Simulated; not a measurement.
# Ca2Ni2N2, r2SCAN: a self-consistent calculation at fixed positions

Program: an electronic-structure code (development build), plane waves with its own PAW datasets. The cell is a slab in vacuum. It was generated, and needn't be a real material. It carries a charge of -1 e.

## Input

Lengths are in Å, energies in eV and positions fractional. Keys for the starting density, mixing and convergence are left out.

```yaml
crystal:
  lattice:
    - [7.020773, 0.0, 0.0]
    - [-0.015984, -3.569131, 0.0]
    - [0.0, 0.0, 13.57347]
  atoms:
    - { symbol: Ca, position: [0.239981, 0.00693, 0.210231] }
    - { symbol: Ca, position: [0.740695, 0.983615, 0.195423] }
    - { symbol: Ni, position: [0.992774, 0.496025, 0.073785], spin: 2.0 }
    - { symbol: Ni, position: [0.493218, 0.530456, 0.076186], spin: 2.0 }
    - { symbol: "N", position: [0.992493, 0.517808, 0.199033] }
    - { symbol: "N", position: [0.49324, 0.986088, 0.068619] }
kpoints:
  mp_grid: { grid: [3, 5, 1], shift: [0.5, 0.5, 0.0] }
magnetization:
  spin_polarized: true
scf:
  occupations: { method: fermi_dirac }
hamiltonian:
  pseudopotentials: { kind: paw }
  xc: r2scan
total_charge: -1
basis:
  ecutwfc: 500
```

## Result

- Free energy: -16101.3480 eV per cell, -2683.5580 eV per atom (its zero depends on the PAW datasets)
- Energy extrapolated to zero smearing: -16101.2851 eV per cell
- Valence electrons: 67
- k-points at the start of the run: 8
- Spin: collinear
- Total spin moment of the cell: about 1.0 μB

Electrons near each atom are the smooth valence density's integral over a sphere (radii in Å: Ca 1.40, Ni 1.38, N 1.02). The spheres may overlap, only waves up to 11 Å⁻¹ are summed, and the values aren't ionic charges. The spin moments are the program's own, from other spheres that don't overlap.

| Atom | Electrons | Spin moment, μB |
|---|---|---|
| Ca 1 | 8.48 | -0.01 |
| Ca 2 | 8.52 | 0.00 |
| Ni 3 | 17.84 | 0.62 |
| Ni 4 | 18.44 | 0.22 |
| N 5 | 4.89 | 0.13 |
| N 6 | 4.96 | 0.08 |

Long-wave Fourier components of the smooth valence density, as the integral over the cell of the density times exp(-iG·r), in electrons:

| h k l | d, Å | Re | Im |
|---|---|---|---|
| 0 0 1 | 13.573 | 43.4 | -41.3 |
| 1 0 0 | 7.021 | -0.05 | 0.10 |
| 0 0 2 | 6.787 | 5.21 | -43.4 |
| 1 0 1 | 6.236 | -2.80 | -1.73 |
| 1 0 -1 | 6.236 | -2.66 | 3.09 |
| 1 0 2 | 4.880 | -5.14 | 1.43 |
| 1 0 -2 | 4.880 | -7.51 | -0.37 |
| 0 0 3 | 4.524 | -9.00 | -23.6 |
| 1 0 3 | 3.803 | -2.53 | 5.04 |
| 1 0 -3 | 3.803 | -4.95 | -7.69 |
| 0 1 0 | 3.569 | -16.4 | 3.63 |
| 2 0 0 | 3.510 | 24.1 | 1.73 |
| 0 1 1 | 3.452 | -17.4 | 6.14 |
| 0 1 -1 | 3.452 | -21.5 | -0.67 |

This state isn't known to be the ground state.
